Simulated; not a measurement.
# O3LaV, PBE: a self-consistent calculation at fixed positions

Program: an electronic-structure code (development build), plane waves with its own PAW datasets. The cell is strained, with displaced atoms. It was generated, and needn't be a real material.

## Input

Lengths are in Å, energies in eV and positions fractional. Keys for the starting density, mixing and convergence are left out.

```yaml
crystal:
  lattice:
    - [3.979235, 0.048202, -0.034026]
    - [0.048202, 3.901783, -0.044916]
    - [-0.034026, -0.044916, 3.974253]
  atoms:
    - { symbol: O, position: [0.509613, 0.514595, 0.955962] }
    - { symbol: O, position: [0.964576, 0.44936, 0.546758] }
    - { symbol: O, position: [0.550827, 0.992024, 0.52306] }
    - { symbol: La, position: [0.017133, 0.026463, 0.991341] }
    - { symbol: V, position: [0.445577, 0.563185, 0.432421] }
kpoints:
  mp_grid: { grid: [5, 5, 5], shift: [0.0, 0.0, 0.0] }
magnetization:
  spin_polarized: false
scf:
  occupations: { method: tetrahedron }
  lower_state_search: "off"
hamiltonian:
  pseudopotentials: { kind: paw }
  xc: pbe
basis:
  ecutwfc: 420
```

## Result

- Free energy: -10869.7361 eV per cell, -2173.9472 eV per atom (its zero depends on the PAW datasets)
- Valence electrons: 42
- k-points at the start of the run: 63
- Spin: not polarised

Electrons near each atom are the smooth valence density's integral over a sphere (radii in Å: O 0.95, La 1.40, V 1.40). The spheres may overlap, only waves up to 11 Å⁻¹ are summed, and the values aren't ionic charges.

| Atom | Electrons |
|---|---|
| O 1 | 5.68 |
| O 2 | 5.65 |
| O 3 | 5.72 |
| La 4 | 8.19 |
| V 5 | 13.17 |

Long-wave Fourier components of the smooth valence density, as the integral over the cell of the density times exp(-iG·r), in electrons:

| h k l | d, Å | Re | Im |
|---|---|---|---|
| 1 0 0 | 3.978 | -8.28 | -0.89 |
| 0 0 1 | 3.973 | -8.07 | -0.07 |
| 0 1 0 | 3.900 | -8.10 | 1.94 |
| 1 0 -1 | 2.835 | 7.96 | -2.72 |
| 1 1 0 | 2.819 | 7.86 | -3.16 |
| 0 1 -1 | 2.815 | 4.11 | -3.40 |
| 1 0 1 | 2.788 | 4.49 | 2.72 |
| 0 1 1 | 2.752 | 7.08 | -0.45 |
| 1 -1 0 | 2.752 | 5.18 | 7.55 |
| 1 1 -1 | 2.330 | 5.67 | 3.17 |
| 1 1 1 | 2.269 | 6.22 | -3.02 |
| 1 -1 1 | 2.267 | 9.35 | -7.79 |
| 1 -1 -1 | 2.258 | 6.26 | -3.02 |
| 2 0 0 | 1.989 | 13.8 | 2.40 |

This state isn't known to be the ground state.
